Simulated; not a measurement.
# Mg2Ge2O6, r2SCAN: a self-consistent calculation at fixed positions

Program: an electronic-structure code (development build), plane waves with its own PAW datasets. The cell matches entry 9003753 of the Crystallography Open Database, at 0.964 times its volume per atom.

## Input

Lengths are in Å, energies in eV and positions fractional. Keys for the starting density, mixing and convergence are left out.

```yaml
crystal:
  lattice:
    - [2.43888957, 1.40809012, 4.52559114]
    - [-2.43888957, 1.40809012, 4.52559114]
    - [0.0, -2.81619011, 4.52559114]
  atoms:
    - { symbol: Mg, position: [0.359, 0.359, 0.359] }
    - { symbol: Mg, position: [0.641, 0.641, 0.641] }
    - { symbol: Ge, position: [0.15363, 0.15363, 0.15363] }
    - { symbol: Ge, position: [0.84637, 0.84637, 0.84637] }
    - { symbol: O, position: [0.5606, 0.9539, 0.2163] }
    - { symbol: O, position: [0.2163, 0.5606, 0.9539] }
    - { symbol: O, position: [0.9539, 0.2163, 0.5606] }
    - { symbol: O, position: [0.4394, 0.0461, 0.7837] }
    - { symbol: O, position: [0.7837, 0.4394, 0.0461] }
    - { symbol: O, position: [0.0461, 0.7837, 0.4394] }
kpoints:
  mp_grid: { grid: [5, 5, 5], shift: [0.5, 0.5, 0.5] }
magnetization:
  spin_polarized: false
scf:
  occupations: { method: gaussian, width: 0.1317 }
  lower_state_search: "off"
hamiltonian:
  pseudopotentials: { kind: paw }
  xc: r2scan
basis:
  ecutwfc: 500
```

## Result

- Free energy: -15877.8142 eV per cell, -1587.7814 eV per atom (its zero depends on the PAW datasets)
- Energy extrapolated to zero smearing: -15877.8142 eV per cell
- Valence electrons: 84
- k-points at the start of the run: 23
- Spin: not polarised

Electrons near each atom are the smooth valence density's integral over a sphere (radii in Å: Mg 1.40, Ge 1.40, O 0.95). The spheres may overlap, only waves up to 11 Å⁻¹ are summed, and the values aren't ionic charges.

| Atom | Electrons |
|---|---|
| Mg 1 | 9.78 |
| Mg 2 | 9.78 |
| Ge 3 | 14.82 |
| Ge 4 | 14.82 |
| O 5 | 5.89 |
| O 6 | 5.89 |
| O 7 | 5.89 |
| O 8 | 5.89 |
| O 9 | 5.89 |
| O 10 | 5.89 |

Long-wave Fourier components of the smooth valence density, as its integral over the cell times exp(-iG·r), in electrons:

| h k l | d, Å | Re | Im |
|---|---|---|---|
| 1 1 1 | 4.526 | -11.3 | 0.00 |
| 0 0 1 | 4.034 | 4.80 | 0.00 |
| 0 1 0 | 4.034 | 4.80 | 0.00 |
| 1 0 0 | 4.034 | 4.80 | 0.00 |
| 0 1 1 | 3.587 | -13.8 | 0.00 |
| 1 0 1 | 3.587 | -13.8 | 0.00 |
| 1 1 0 | 3.587 | -13.8 | 0.00 |
| 1 1 2 | 2.646 | -23.2 | 0.00 |
| 1 2 1 | 2.646 | -23.2 | 0.00 |
| 2 1 1 | 2.646 | -23.2 | 0.00 |
| 0 1 -1 | 2.439 | 18.7 | 0.00 |
| 1 0 -1 | 2.439 | 18.7 | 0.00 |
| 1 -1 0 | 2.439 | 18.7 | 0.00 |
| 1 2 2 | 2.284 | 4.21 | 0.00 |

This state isn't known to be the ground state.
